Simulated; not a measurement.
# Ti2N2Br2, a composed functional: a self-consistent calculation at fixed positions

Program: an electronic-structure code (development build), plane waves with its own PAW datasets. The cell matches entry 1537489 of the Crystallography Open Database, at 1.027 times its volume per atom.

## Input

Lengths are in Å, energies in eV and positions fractional. Keys for the starting density, mixing and convergence are left out.

```yaml
crystal:
  lattice:
    - [3.961583, 0.0, 0.0]
    - [0.0, 3.378493, 0.0]
    - [0.0, 0.0, 8.405375]
  atoms:
    - { symbol: Ti, position: [0.0, 0.5, 0.08], spin: 1.0 }
    - { symbol: Ti, position: [0.5, 0.0, 0.92], spin: 1.0 }
    - { symbol: "N", position: [0.0, 0.0, 0.95] }
    - { symbol: "N", position: [0.5, 0.5, 0.05] }
    - { symbol: Br, position: [0.0, 0.0, 0.33] }
    - { symbol: Br, position: [0.5, 0.5, 0.67] }
kpoints:
  mp_grid: { grid: [3, 3, 1], shift: [0, 0, 0] }
magnetization:
  spin_polarized: true
scf:
  occupations: { method: fermi_dirac }
hamiltonian:
  pseudopotentials: { kind: paw }
  xc: { preset: r2scan0, exx: 0.149 }
basis:
  ecutwfc: 500
```

## Result

The hybrid ran on the mesh above. Its free energy and density were then corrected to a 5×5×2 mesh, by adding the change that an r2SCAN run showed between the two meshes.

- Free energy: -11370.9222 eV per cell, -1895.1537 eV per atom (its zero depends on the PAW datasets)
- Valence electrons: 48
- k-points at the start of the run: 4
- Spin: collinear, with every site's spin moment under 0.01 μB

Electrons near each atom are the smooth valence density's integral over a sphere (radii in Å: Ti 1.40, N 1.02, Br 1.40). The spheres may overlap, only waves up to 11 Å⁻¹ are summed, and the values aren't ionic charges.

| Atom | Electrons |
|---|---|
| Ti 1 | 11.45 |
| Ti 2 | 11.45 |
| N 3 | 5.06 |
| N 4 | 5.06 |
| Br 5 | 6.09 |
| Br 6 | 6.09 |

Long-wave Fourier components of the smooth valence density, as its integral over the cell times exp(-iG·r), in electrons:

| h k l | d, Å | Re | Im |
|---|---|---|---|
| 0 0 1 | 8.405 | 22.3 | 0.00 |
| 0 0 2 | 4.203 | 11.4 | 0.00 |
| 1 0 1 | 3.583 | 0.00 | -11.9 |
| 1 0 -1 | 3.583 | 0.00 | 11.9 |
| 0 1 1 | 3.135 | 0.00 | 3.80 |
| 0 1 -1 | 3.135 | 0.00 | -3.80 |
| 1 0 2 | 2.883 | 0.00 | -3.37 |
| 1 0 -2 | 2.883 | 0.00 | 3.37 |
| 0 0 3 | 2.802 | 9.91 | 0.00 |
| 0 1 2 | 2.633 | 0.00 | 18.0 |
| 0 1 -2 | 2.633 | 0.00 | -18.0 |
| 1 1 0 | 2.571 | -2.38 | 0.00 |
| 1 -1 0 | 2.571 | -2.38 | 0.00 |
| 1 1 1 | 2.458 | -6.68 | 0.00 |

This state isn't known to be the ground state. A hybrid can settle in a wrong state on a partly filled d or f shell, so these values are doubtful.
